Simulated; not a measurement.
# SnHfP, CAM-B3LYP: a self-consistent calculation at fixed positions

Program: an electronic-structure code (development build), plane waves with its own PAW datasets. The cell is a known structure type with other elements put in, then strained and with its atoms displaced. It was generated, and needn't be a real material.

## Input

Lengths are in Å, energies in eV and positions fractional. Keys for the starting density, mixing and convergence are left out.

```yaml
crystal:
  lattice:
    - [0.01103, 3.171126, 3.079841]
    - [3.207875, -0.027793, 3.118664]
    - [3.177081, 3.179155, 0.003001]
  atoms:
    - { symbol: Sn, position: [0.531466, 0.487179, 0.527136] }
    - { symbol: Hf, position: [0.005417, 0.021144, 0.013839] }
    - { symbol: P, position: [0.306754, 0.276696, 0.190046] }
kpoints:
  mp_grid: { grid: [3, 3, 3], shift: [0, 0, 0] }
magnetization:
  spin_polarized: false
scf:
  occupations: { method: fermi_dirac }
hamiltonian:
  pseudopotentials: { kind: paw }
  xc: cam_b3lyp
basis:
  ecutwfc: 420
```

## Result

The hybrid ran on the mesh above. Its free energy and density were then corrected to a 5×5×5 mesh, by adding the change that a BLYP run showed between the two meshes.

- Free energy: -22551.4590 eV per cell, -7517.1530 eV per atom (its zero depends on the PAW datasets)
- Valence electrons: 45
- k-points at the start of the run: 14
- Spin: not polarised

Electrons near each atom are the smooth valence density's integral over a sphere (radii in Å: Sn 1.40, Hf 1.40, P 1.39). The spheres may overlap, only waves up to 11 Å⁻¹ are summed, and the values aren't ionic charges.

| Atom | Electrons |
|---|---|
| Sn 1 | 12.48 |
| Hf 2 | 23.94 |
| P 3 | 4.94 |

Long-wave Fourier components of the smooth valence density, as its integral over the cell times exp(-iG·r), in electrons:

| h k l | d, Å | Re | Im |
|---|---|---|---|
| 0 1 0 | 3.683 | 9.35 | -5.93 |
| 1 1 1 | 3.640 | 10.0 | 0.36 |
| 0 0 1 | 3.635 | 10.9 | -2.52 |
| 1 0 0 | 3.622 | 9.16 | -1.15 |
| 1 0 1 | 3.189 | 23.8 | -5.34 |
| 0 1 1 | 3.187 | 24.1 | -5.18 |
| 1 1 0 | 3.097 | 24.1 | -2.88 |
| 1 -1 0 | 2.261 | 20.3 | -0.44 |
| 1 1 2 | 2.247 | 19.1 | -7.04 |
| 1 2 1 | 2.236 | 19.2 | -6.60 |
| 0 1 -1 | 2.235 | 20.1 | 0.44 |
| 2 1 1 | 2.209 | 18.7 | -6.88 |
| 1 0 -1 | 2.207 | 19.9 | 0.04 |
| 1 -1 1 | 1.929 | 7.20 | 2.10 |

This state isn't known to be the ground state.
